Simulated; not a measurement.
# BiHgN3O6, r2SCAN: a self-consistent calculation at fixed positions

Program: an electronic-structure code (development build), plane waves with its own PAW datasets. The cell is a known structure type with other elements put in, at an estimated volume. It was generated, and needn't be a real material.

## Input

Lengths are in Å, energies in eV and positions fractional. Keys for the starting density, mixing and convergence are left out.

```yaml
crystal:
  lattice:
    - [5.363707, 0.0, 0.0]
    - [0.0, 5.363707, 0.0]
    - [0.0, 0.0, 5.363707]
  atoms:
    - { symbol: Bi, position: [0.0, 0.0, 0.0] }
    - { symbol: Hg, position: [0.5, 0.5, 0.5] }
    - { symbol: "N", position: [0.0, 0.5, 0.5] }
    - { symbol: "N", position: [0.5, 0.0, 0.5] }
    - { symbol: "N", position: [0.5, 0.5, 0.0] }
    - { symbol: O, position: [0.0, 0.24, 0.5] }
    - { symbol: O, position: [0.0, 0.76, 0.5] }
    - { symbol: O, position: [0.5, 0.0, 0.24] }
    - { symbol: O, position: [0.5, 0.0, 0.76] }
    - { symbol: O, position: [0.24, 0.5, 0.0] }
    - { symbol: O, position: [0.76, 0.5, 0.0] }
kpoints:
  mp_grid: { grid: [4, 4, 4], shift: [0.0, 0.0, 0.0] }
magnetization:
  spin_polarized: false
scf:
  occupations: { method: gaussian, width: 0.043 }
  lower_state_search: "off"
hamiltonian:
  pseudopotentials: { kind: paw }
  xc: r2scan
basis:
  ecutwfc: 500
```

## Result

- Free energy: -30776.4301 eV per cell, -2797.8573 eV per atom (its zero depends on the PAW datasets)
- Energy extrapolated to zero smearing: -30776.4251 eV per cell
- Valence electrons: 86
- k-points at the start of the run: 11
- Spin: not polarised

Electrons near each atom are the smooth valence density's integral over a sphere (radii in Å: Bi 1.40, Hg 1.40, N 1.02, O 0.95). The spheres may overlap, only waves up to 11 Å⁻¹ are summed, and the values aren't ionic charges.

| Atom | Electrons |
|---|---|
| Bi 1 | 12.41 |
| Hg 2 | 18.50 |
| N 3 | 5.13 |
| N 4 | 5.13 |
| N 5 | 5.13 |
| O 6 | 5.57 |
| O 7 | 5.57 |
| O 8 | 5.57 |
| O 9 | 5.57 |
| O 10 | 5.57 |
| O 11 | 5.57 |

Long-wave Fourier components of the smooth valence density, as its integral over the cell times exp(-iG·r), in electrons:

| h k l | d, Å | Re | Im |
|---|---|---|---|
| 0 0 1 | 5.364 | -8.87 | 0.00 |
| 0 1 0 | 5.364 | -8.87 | 0.00 |
| 1 0 0 | 5.364 | -8.87 | 0.00 |
| 0 1 1 | 3.793 | 10.9 | 0.00 |
| 0 1 -1 | 3.793 | 10.9 | 0.00 |
| 1 0 1 | 3.793 | 10.9 | 0.00 |
| 1 0 -1 | 3.793 | 10.9 | 0.00 |
| 1 1 0 | 3.793 | 10.9 | 0.00 |
| 1 -1 0 | 3.793 | 10.9 | 0.00 |
| 1 1 1 | 3.097 | 3.03 | 0.00 |
| 1 1 -1 | 3.097 | 3.03 | 0.00 |
| 1 -1 1 | 3.097 | 3.03 | 0.00 |
| 1 -1 -1 | 3.097 | 3.03 | 0.00 |
| 0 0 2 | 2.682 | 34.4 | 0.00 |

This state isn't known to be the ground state.
